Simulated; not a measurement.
# Ru4Th2, PBE: a self-consistent calculation at fixed positions

Program: an electronic-structure code (development build), plane waves with its own PAW datasets. The cell is a known structure type with other elements put in, then strained and with its atoms displaced. It was generated, and needn't be a real material.

## Input

Lengths are in Å, energies in eV and positions fractional. Keys for the starting density, mixing and convergence are left out.

```yaml
crystal:
  lattice:
    - [-0.026667, 3.821798, 3.682147]
    - [3.951254, -0.147897, 3.803377]
    - [3.774341, 3.766115, 0.029016]
  atoms:
    - { symbol: Ru, position: [0.620657, 0.615333, 0.632136] }
    - { symbol: Ru, position: [0.119687, 0.620062, 0.626358] }
    - { symbol: Ru, position: [0.621308, 0.621675, 0.123319] }
    - { symbol: Ru, position: [0.632595, 0.126506, 0.625501] }
    - { symbol: Th, position: [0.992592, 0.012107, 0.009009] }
    - { symbol: Th, position: [0.239698, 0.25097, 0.254319] }
kpoints:
  mp_grid: { grid: [4, 4, 4], shift: [0.5, 0.0, 0.5] }
magnetization:
  spin_polarized: false
scf:
  occupations: { method: fermi_dirac }
  lower_state_search: "off"
hamiltonian:
  pseudopotentials: { kind: paw }
  xc: pbe
basis:
  ecutwfc: 420
```

## Result

- Free energy: -49983.8448 eV per cell, -8330.6408 eV per atom (its zero depends on the PAW datasets)
- Energy extrapolated to zero smearing: -49983.7335 eV per cell
- Valence electrons: 88
- k-points at the start of the run: 32
- Spin: not polarised

Electrons near each atom are the smooth valence density's integral over a sphere (radii in Å: Ru 1.40, Th 1.40). The spheres may overlap, only waves up to 11 Å⁻¹ are summed, and the values aren't ionic charges.

| Atom | Electrons |
|---|---|
| Ru 1 | 15.29 |
| Ru 2 | 15.29 |
| Ru 3 | 15.29 |
| Ru 4 | 15.29 |
| Th 5 | 8.73 |
| Th 6 | 8.74 |

Long-wave Fourier components of the smooth valence density, as its integral over the cell times exp(-iG·r), in electrons:

| h k l | d, Å | Re | Im |
|---|---|---|---|
| 0 1 0 | 4.584 | -12.0 | 9.18 |
| 1 0 0 | 4.391 | -10.1 | 11.4 |
| 1 1 1 | 4.358 | -11.0 | -11.5 |
| 0 0 1 | 4.314 | -10.4 | 11.0 |
| 0 1 1 | 3.870 | 0.18 | -0.58 |
| 1 0 1 | 3.863 | -1.49 | -0.31 |
| 1 1 0 | 3.725 | 1.44 | -0.47 |
| 1 -1 0 | 2.808 | 6.46 | 0.70 |
| 1 2 1 | 2.737 | 6.05 | 0.71 |
| 0 1 -1 | 2.713 | 5.88 | 1.24 |
| 1 1 2 | 2.666 | 5.63 | -1.09 |
| 2 1 1 | 2.652 | 5.54 | -1.47 |
| 1 0 -1 | 2.634 | 5.43 | 0.31 |
| 0 2 1 | 2.390 | 12.5 | 12.6 |

This state isn't known to be the ground state.
